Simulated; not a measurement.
# Bi2Ag2O2, Hartree-Fock: a self-consistent calculation at fixed positions

Program: an electronic-structure code (development build), plane waves with its own PAW datasets. The cell is a known structure type with other elements put in, at an estimated volume. It was generated, and needn't be a real material.

## Input

Lengths are in Å, energies in eV and positions fractional. Keys for the starting density, mixing and convergence are left out.

```yaml
crystal:
  lattice:
    - [4.365365, 0.0, 0.0]
    - [-2.182683, 3.780521, 0.0]
    - [0.0, 0.0, 7.285156]
  atoms:
    - { symbol: Bi, position: [0.3333, 0.6667, 0.25] }
    - { symbol: Bi, position: [0.6666, 0.3333, 0.75] }
    - { symbol: Ag, position: [0.3333, 0.6667, 0.75] }
    - { symbol: Ag, position: [0.6666, 0.3333, 0.25] }
    - { symbol: O, position: [0.0, 0.0, 0.0] }
    - { symbol: O, position: [0.0, 0.0, 0.5] }
kpoints:
  mp_grid: { grid: [3, 3, 2], shift: [0, 0, 0] }
magnetization:
  spin_polarized: false
scf:
  occupations: { method: gaussian, width: 0.0288 }
hamiltonian:
  pseudopotentials: { kind: paw }
  xc: hf
basis:
  ecutwfc: 420
```

## Result

The hybrid ran on the mesh above. Its free energy and density were then corrected to a 5×5×3 mesh, by adding the change that a PBE run showed between the two meshes.

- Free energy: -40689.3248 eV per cell, -6781.5541 eV per atom (its zero depends on the PAW datasets)
- Valence electrons: 80
- k-points at the start of the run: 8
- Spin: not polarised

Electrons near each atom are the smooth valence density's integral over a sphere (radii in Å: Bi 1.40, Ag 1.40, O 0.95). The spheres may overlap, only waves up to 11 Å⁻¹ are summed, and the values aren't ionic charges.

| Atom | Electrons |
|---|---|
| Bi 1 | 12.62 |
| Bi 2 | 12.62 |
| Ag 3 | 18.38 |
| Ag 4 | 18.38 |
| O 5 | 5.49 |
| O 6 | 5.49 |

Long-wave Fourier components of the smooth valence density, as its integral over the cell times exp(-iG·r), in electrons:

| h k l | d, Å | Re | Im |
|---|---|---|---|
| 0 1 0 | 3.780 | -13.5 | 0.00 |
| 1 0 0 | 3.780 | -13.5 | -0.01 |
| 1 -1 0 | 3.780 | -13.5 | -0.01 |
| 0 0 2 | 3.643 | -37.0 | 0.00 |
| 0 1 1 | 3.356 | -8.72 | 0.00 |
| 0 1 -1 | 3.356 | 8.72 | 0.00 |
| 1 -1 1 | 3.356 | -8.71 | 0.00 |
| 1 -1 -1 | 3.356 | 8.71 | 0.00 |
| 1 0 1 | 3.356 | 8.71 | 0.00 |
| 1 0 -1 | 3.356 | -8.71 | 0.00 |
| 0 1 2 | 2.623 | 26.4 | 0.00 |
| 0 1 -2 | 2.623 | 26.4 | 0.00 |
| 1 0 2 | 2.623 | 26.4 | 0.01 |
| 1 0 -2 | 2.623 | 26.4 | 0.01 |

This state isn't known to be the ground state.
